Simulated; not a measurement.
# F2, PBE: a self-consistent calculation at fixed positions

Program: an electronic-structure code (development build), plane waves with its own PAW datasets. The system is an isolated atom, molecule or cluster in a periodic box.

## Input

Lengths are in Å, energies in eV and positions fractional. Keys for the starting density, mixing and convergence are left out.

```yaml
crystal:
  lattice:
    - [8.647158, 0.0, 0.0]
    - [0.0, 8.126649, 0.0]
    - [0.0, 0.0, 5.95719]
  atoms:
    - { symbol: F, position: [0.338373, 0.602739, 0.114626] }
    - { symbol: F, position: [0.487571, 0.519376, 0.20664] }
kpoints:
  mp_grid: { grid: [1, 1, 1], shift: [0.0, 0.0, 0.0] }
magnetization:
  spin_polarized: false
scf:
  occupations: { method: fermi_dirac }
  lower_state_search: "off"
hamiltonian:
  pseudopotentials: { kind: paw }
  xc: pbe
basis:
  ecutwfc: 420
```

## Result

- Free energy: -1610.9156 eV per cell, -805.4578 eV per atom (its zero depends on the PAW datasets)
- Energy extrapolated to zero smearing: -1610.9155 eV per cell
- Valence electrons: 14
- k-points at the start of the run: 1
- Spin: not polarised

Electrons near each atom are the smooth valence density's integral over a sphere (radii in Å: F 0.96). The spheres may overlap, only waves up to 11 Å⁻¹ are summed, and the values aren't ionic charges.

| Atom | Electrons |
|---|---|
| F 1 | 6.42 |
| F 2 | 6.42 |

Long-wave Fourier components of the smooth valence density, as its integral over the cell times exp(-iG·r), in electrons:

| h k l | d, Å | Re | Im |
|---|---|---|---|
| 1 0 0 | 8.647 | -10.3 | -6.27 |
| 0 1 0 | 8.127 | -12.0 | 4.85 |
| 0 0 1 | 5.957 | 6.60 | -10.5 |
| 1 1 0 | 5.922 | 12.5 | 2.05 |
| 1 -1 0 | 5.922 | 5.79 | 7.77 |
| 1 0 1 | 4.906 | -8.16 | 4.07 |
| 1 0 -1 | 4.906 | -0.18 | -12.3 |
| 0 1 1 | 4.805 | -2.19 | 12.2 |
| 0 1 -1 | 4.805 | -8.60 | -6.21 |
| 2 0 0 | 4.324 | 3.32 | 6.41 |
| 1 1 1 | 4.200 | 6.99 | -7.90 |
| 1 1 -1 | 4.200 | 4.62 | 11.0 |
| 1 -1 1 | 4.200 | 6.32 | -0.50 |
| 1 -1 -1 | 4.200 | -3.91 | 10.1 |

This state isn't known to be the ground state.
